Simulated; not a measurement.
# TlCrS2, HSE06: a self-consistent calculation at fixed positions

Program: an electronic-structure code (development build), plane waves with its own PAW datasets. The cell is a known structure type with other elements put in, at an estimated volume. It was generated, and needn't be a real material.

## Input

Lengths are in Å, energies in eV and positions fractional. Keys for the starting density, mixing and convergence are left out.

```yaml
crystal:
  lattice:
    - [3.59330906, 0.0, 0.0]
    - [-1.79665403, 3.1118983, 0.0]
    - [0.0, 0.0, 7.02235245]
  atoms:
    - { symbol: Tl, position: [0.3333, 0.6667, 0.545], spin: 0.0 }
    - { symbol: Cr, position: [0.0, 0.0, 0.0], spin: 3.0 }
    - { symbol: S, position: [0.3333, 0.6667, 0.186], spin: 0.0 }
    - { symbol: S, position: [0.6667, 0.3333, 0.814], spin: 0.0 }
kpoints:
  mp_grid: { grid: [4, 4, 2], shift: [0, 0, 0] }
magnetization:
  spin_polarized: true
scf:
  occupations: { method: fermi_dirac }
hamiltonian:
  pseudopotentials: { kind: paw }
  xc: hse06
basis:
  ecutwfc: 420
```

## Result

The hybrid ran on the mesh above. Its free energy and density were then corrected to a 6×6×3 mesh, by adding the change that a PBE run showed between the two meshes.

- Free energy: -16631.5250 eV per cell, -4157.8813 eV per atom (its zero depends on the PAW datasets)
- Valence electrons: 39
- k-points at the start of the run: 14
- Spin: collinear
- Total spin moment of the cell: about 3.0 μB

Electrons near each atom are the smooth valence density's integral over a sphere (radii in Å: Tl 1.40, Cr 1.40, S 1.32). The spheres may overlap, only waves up to 11 Å⁻¹ are summed, and the values aren't ionic charges. The spin moments are the program's own, from other spheres that don't overlap.

| Atom | Electrons | Spin moment, μB |
|---|---|---|
| Tl 1 | 11.34 | -0.02 |
| Cr 2 | 13.25 | 2.99 |
| S 3 | 5.47 | -0.14 |
| S 4 | 5.49 | -0.10 |

Long-wave Fourier components of the smooth valence density, as its integral over the cell times exp(-iG·r), in electrons:

| h k l | d, Å | Re | Im |
|---|---|---|---|
| 0 0 1 | 7.022 | 6.00 | 3.14 |
| 0 0 2 | 3.511 | 12.3 | -4.34 |
| 0 1 0 | 3.112 | 3.11 | 6.26 |
| 1 0 0 | 3.112 | 3.11 | -6.26 |
| 1 -1 0 | 3.112 | 3.10 | 6.26 |
| 0 1 1 | 2.845 | 13.5 | -6.38 |
| 0 1 -1 | 2.845 | 8.94 | -4.53 |
| 1 0 1 | 2.845 | 8.94 | 4.53 |
| 1 0 -1 | 2.845 | 13.5 | 6.38 |
| 1 -1 1 | 2.845 | 13.5 | -6.37 |
| 1 -1 -1 | 2.845 | 8.94 | -4.52 |
| 0 0 3 | 2.341 | 1.66 | 3.81 |
| 0 1 2 | 2.329 | 10.7 | 5.04 |
| 0 1 -2 | 2.329 | 2.44 | 2.32 |

This state isn't known to be the ground state. A hybrid can settle in a wrong state on a partly filled d or f shell, so these values are doubtful.
